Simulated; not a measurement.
# Ba2H2Rb2, PBE: a self-consistent calculation at fixed positions

Program: an electronic-structure code (development build), plane waves with its own PAW datasets. The cell is a known structure type with other elements put in, at an estimated volume. It was generated, and needn't be a real material.

## Input

Lengths are in Å, energies in eV and positions fractional. Keys for the starting density, mixing and convergence are left out.

```yaml
crystal:
  lattice:
    - [4.797433, 0.0, 0.0]
    - [0.0, 4.797433, 0.0]
    - [0.0, 0.0, 7.807917]
  atoms:
    - { symbol: Ba, position: [0.0, 0.5, 0.175] }
    - { symbol: Ba, position: [0.5, 0.0, 0.825] }
    - { symbol: H, position: [0.0, 0.0, 0.0] }
    - { symbol: H, position: [0.5, 0.5, 0.0] }
    - { symbol: Rb, position: [0.0, 0.5, 0.67] }
    - { symbol: Rb, position: [0.5, 0.0, 0.33] }
kpoints:
  mp_grid: { grid: [4, 4, 3], shift: [0.5, 0.5, 0.0] }
magnetization:
  spin_polarized: false
scf:
  occupations: { method: fermi_dirac }
  lower_state_search: "off"
hamiltonian:
  pseudopotentials: { kind: paw }
  xc: pbe
basis:
  ecutwfc: 420
```

## Result

- Free energy: -18464.4727 eV per cell, -3077.4121 eV per atom (its zero depends on the PAW datasets)
- Energy extrapolated to zero smearing: -18464.4073 eV per cell
- Valence electrons: 40
- k-points at the start of the run: 6
- Spin: not polarised

Electrons near each atom are the smooth valence density's integral over a sphere (radii in Å: Ba 1.40, H 0.66, Rb 1.40). The spheres may overlap, only waves up to 11 Å⁻¹ are summed, and the values aren't ionic charges.

| Atom | Electrons |
|---|---|
| Ba 1 | 7.41 |
| Ba 2 | 7.41 |
| H 3 | 0.60 |
| H 4 | 0.60 |
| Rb 5 | 7.51 |
| Rb 6 | 7.51 |

Long-wave Fourier components of the smooth valence density, as its integral over the cell times exp(-iG·r), in electrons:

| h k l | d, Å | Re | Im |
|---|---|---|---|
| 0 0 1 | 7.808 | 1.92 | 0.00 |
| 0 1 1 | 4.088 | 0.00 | -0.44 |
| 0 1 -1 | 4.088 | 0.00 | 0.44 |
| 1 0 1 | 4.088 | 0.00 | 0.44 |
| 1 0 -1 | 4.088 | 0.00 | -0.44 |
| 0 0 2 | 3.904 | -9.70 | 0.00 |
| 1 1 0 | 3.392 | -16.0 | 0.00 |
| 1 -1 0 | 3.392 | -16.0 | 0.00 |
| 1 1 1 | 3.111 | 2.34 | 0.00 |
| 1 1 -1 | 3.111 | 2.34 | 0.00 |
| 1 -1 1 | 3.111 | 2.34 | 0.00 |
| 1 -1 -1 | 3.111 | 2.34 | 0.00 |
| 0 1 2 | 3.028 | 0.00 | 12.6 |
| 0 1 -2 | 3.028 | 0.00 | -12.6 |

This state isn't known to be the ground state.
